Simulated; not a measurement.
# S8Lu4Ti2, r2SCAN +U: a self-consistent calculation at fixed positions

Program: an electronic-structure code (development build), plane waves with its own PAW datasets. The cell is a known structure type with other elements put in, at an estimated volume. It was generated, and needn't be a real material.

## Input

Lengths are in Å, energies in eV and positions fractional. Keys for the starting density, mixing and convergence are left out.

```yaml
crystal:
  lattice:
    - [0.0, 5.33990291, 5.33990291]
    - [5.33990291, 0.0, 5.33990291]
    - [5.33990291, 5.33990291, 0.0]
  atoms:
    - { symbol: S, position: [0.378, 0.378, 0.378] }
    - { symbol: S, position: [0.384, 0.872, 0.872] }
    - { symbol: S, position: [0.378, 0.378, 0.866] }
    - { symbol: S, position: [0.872, 0.384, 0.872] }
    - { symbol: S, position: [0.866, 0.378, 0.378] }
    - { symbol: S, position: [0.872, 0.872, 0.872] }
    - { symbol: S, position: [0.378, 0.866, 0.378] }
    - { symbol: S, position: [0.872, 0.872, 0.384] }
    - { symbol: Lu, position: [0.625, 0.625, 0.625] }
    - { symbol: Lu, position: [0.125, 0.625, 0.625] }
    - { symbol: Lu, position: [0.625, 0.625, 0.125] }
    - { symbol: Lu, position: [0.625, 0.125, 0.625] }
    - { symbol: Ti, position: [0.0, 0.0, 0.0] }
    - { symbol: Ti, position: [0.25, 0.25, 0.25] }
kpoints:
  mp_grid: { grid: [3, 3, 3], shift: [0.0, 0.0, 0.0] }
magnetization:
  spin_polarized: false
scf:
  occupations: { method: cold, width: 0.0105 }
  lower_state_search: "off"
hamiltonian:
  pseudopotentials: { kind: paw }
  xc: r2scan
  hubbard:
    projectors: all-electron-ortho-atomic
    sites: [{ species: Ti, l: d, u_eff: 6.89 }]
basis:
  ecutwfc: 500
```

## Result

- Free energy: -71243.8872 eV per cell, -5088.8491 eV per atom (its zero depends on the PAW datasets)
- Energy extrapolated to zero smearing: -71243.8867 eV per cell
- Valence electrons: 172
- k-points at the start of the run: 4
- Spin: not polarised

Electrons near each atom are the smooth valence density's integral over a sphere (radii in Å: S 1.32, Lu 1.40, Ti 1.40). The spheres may overlap, only waves up to 11 Å⁻¹ are summed, and the values aren't ionic charges.

| Atom | Electrons |
|---|---|
| S 1 | 5.58 |
| S 2 | 5.58 |
| S 3 | 5.58 |
| S 4 | 5.58 |
| S 5 | 5.58 |
| S 6 | 5.58 |
| S 7 | 5.58 |
| S 8 | 5.58 |
| Lu 9 | 22.98 |
| Lu 10 | 22.98 |
| Lu 11 | 22.98 |
| Lu 12 | 22.98 |
| Ti 13 | 10.83 |
| Ti 14 | 10.83 |

Eigenvalues of the Hubbard occupation matrices (for one spin):

- Ti 13 3d: 0.05 0.05 0.36 0.36 0.36
- Ti 14 3d: 0.05 0.05 0.36 0.36 0.36

Long-wave Fourier components of the smooth valence density, as its integral over the cell times exp(-iG·r), in electrons:

| h k l | d, Å | Re | Im |
|---|---|---|---|
| 0 0 1 | 6.166 | -22.2 | 22.2 |
| 0 1 0 | 6.166 | -22.2 | 22.2 |
| 1 0 0 | 6.166 | -22.2 | 22.2 |
| 1 1 1 | 6.166 | -22.2 | -22.2 |
| 0 1 -1 | 3.776 | 16.7 | 0.00 |
| 1 0 -1 | 3.776 | 16.7 | 0.00 |
| 1 1 2 | 3.776 | 16.7 | 0.00 |
| 1 -1 0 | 3.776 | 16.7 | 0.00 |
| 1 2 1 | 3.776 | 16.7 | 0.00 |
| 2 1 1 | 3.776 | 16.7 | 0.00 |
| 0 1 2 | 3.220 | 32.6 | 32.6 |
| 0 2 1 | 3.220 | 32.6 | 32.6 |
| 1 0 2 | 3.220 | 32.6 | 32.6 |
| 1 1 -1 | 3.220 | 32.6 | -32.6 |

A later search on this cell and these settings reached a state 320 meV per atom lower, so the state above isn't the ground state.
